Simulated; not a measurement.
# Cd2, r2SCAN: a self-consistent calculation at fixed positions

Program: an electronic-structure code (development build), plane waves with its own PAW datasets. The cell matches entry 9012436 of the Crystallography Open Database, at 1.046 times its volume per atom.

## Input

Lengths are in Å, energies in eV and positions fractional. Keys for the starting density, mixing and convergence are left out.

```yaml
crystal:
  lattice:
    - [3.01765381, 0.0, 0.0]
    - [-1.50882691, 2.61336473, 0.0]
    - [0.0, 0.0, 5.690923]
  atoms:
    - { symbol: Cd, position: [0.33333, 0.66667, 0.25] }
    - { symbol: Cd, position: [0.66666, 0.33333, 0.75] }
kpoints:
  mp_grid: { grid: [7, 7, 3], shift: [0.0, 0.0, 0.5] }
magnetization:
  spin_polarized: false
scf:
  occupations: { method: cold, width: 0.1199 }
  lower_state_search: "off"
hamiltonian:
  pseudopotentials: { kind: paw }
  xc: r2scan
basis:
  ecutwfc: 500
```

## Result

- Free energy: -16536.3881 eV per cell, -8268.1941 eV per atom (its zero depends on the PAW datasets)
- Energy extrapolated to zero smearing: -16536.3882 eV per cell
- Valence electrons: 40
- k-points at the start of the run: 16
- Spin: not polarised

Electrons near each atom are the smooth valence density's integral over a sphere (radii in Å: Cd 1.40). The spheres may overlap, only waves up to 11 Å⁻¹ are summed, and the values aren't ionic charges.

| Atom | Electrons |
|---|---|
| Cd 1 | 18.72 |
| Cd 2 | 18.72 |

Long-wave Fourier components of the smooth valence density, as its integral over the cell times exp(-iG·r), in electrons:

| h k l | d, Å | Re | Im |
|---|---|---|---|
| 0 0 2 | 2.845 | -26.0 | 0.00 |
| 0 1 0 | 2.613 | -12.1 | 0.00 |
| 1 0 0 | 2.613 | -12.1 | 0.00 |
| 1 -1 0 | 2.613 | -12.1 | 0.00 |
| 0 1 1 | 2.375 | 19.2 | 0.00 |
| 0 1 -1 | 2.375 | -19.2 | 0.00 |
| 1 0 1 | 2.375 | -19.2 | 0.00 |
| 1 0 -1 | 2.375 | 19.2 | 0.00 |
| 1 -1 1 | 2.375 | 19.2 | 0.00 |
| 1 -1 -1 | 2.375 | -19.2 | 0.00 |
| 0 1 2 | 1.925 | 8.81 | 0.00 |
| 0 1 -2 | 1.925 | 8.81 | 0.00 |
| 1 0 2 | 1.925 | 8.81 | 0.00 |
| 1 0 -2 | 1.925 | 8.81 | 0.00 |

This state isn't known to be the ground state.
